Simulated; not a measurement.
# NaScS2Se, PBE with spin-orbit coupling: a self-consistent calculation at fixed positions

Program: an electronic-structure code (development build), plane waves with its own PAW datasets. The cell is a crystal's, with a point defect. It was generated, and needn't be a real material.

## Input

Lengths are in Å, energies in eV and positions fractional. Keys for the starting density, mixing and convergence are left out.

```yaml
crystal:
  lattice:
    - [4.316568, -0.026679, -0.009282]
    - [-2.181389, 3.800958, -0.000511]
    - [-2.1825, 1.265294, 7.667619]
  atoms:
    - { symbol: Na, position: [0.987913, 0.991057, 0.997563] }
    - { symbol: Sc, position: [0.49171, 0.494393, 0.500087] }
    - { symbol: S, position: [0.244426, 0.767961, 0.719636] }
    - { symbol: S, position: [0.764878, 0.254529, 0.279221] }
    - { symbol: Se, position: [0.911702, 0.171598, 0.672533] }
kpoints:
  mp_grid: { grid: [5, 5, 3], shift: [0.0, 0.5, 0.0] }
magnetization:
  noncollinear: true
  spin_orbit: true
scf:
  occupations: { method: fermi_dirac, width: 0.0199 }
hamiltonian:
  pseudopotentials: { kind: paw_fr }
  xc: pbe
basis:
  ecutwfc: 420
```

## Result

- Free energy: -10898.6565 eV per cell, -2179.7313 eV per atom (its zero depends on the PAW datasets)
- Energy extrapolated to zero smearing: -10898.6546 eV per cell
- Valence electrons: 48
- k-points at the start of the run: 38
- Spin: spinor wavefunctions, with every site's spin moment under 0.01 μB

Electrons near each atom are the smooth valence density's integral over a sphere (radii in Å: Na 1.40, Sc 1.40, S 1.32, Se 1.40). The spheres may overlap, only waves up to 11 Å⁻¹ are summed, and the values aren't ionic charges.

| Atom | Electrons |
|---|---|
| Na 1 | 8.27 |
| Sc 2 | 9.31 |
| S 3 | 5.31 |
| S 4 | 5.16 |
| Se 5 | 15.20 |

Long-wave Fourier components of the smooth valence density, as its integral over the cell times exp(-iG·r), in electrons:

| h k l | d, Å | Re | Im |
|---|---|---|---|
| 0 0 1 | 7.665 | -10.4 | 13.2 |
| 0 0 2 | 3.832 | 0.79 | -10.0 |
| 0 1 0 | 3.739 | 5.98 | -10.9 |
| 1 -1 -1 | 3.722 | 11.7 | -5.21 |
| 1 0 0 | 3.679 | 10.7 | 6.66 |
| 0 1 1 | 3.594 | 14.2 | 11.3 |
| 1 -1 0 | 3.580 | 6.65 | 12.0 |
| 1 0 -1 | 3.554 | 8.22 | -10.9 |
| 0 1 -1 | 3.167 | 7.64 | 0.10 |
| 1 -1 -2 | 3.156 | 9.92 | -6.67 |
| 1 0 1 | 3.122 | 8.97 | 6.45 |
| 0 1 2 | 2.920 | -8.65 | 1.44 |
| 1 -1 1 | 2.912 | -7.21 | -5.23 |
| 1 0 -2 | 2.904 | -7.77 | 4.14 |

This state isn't known to be the ground state.
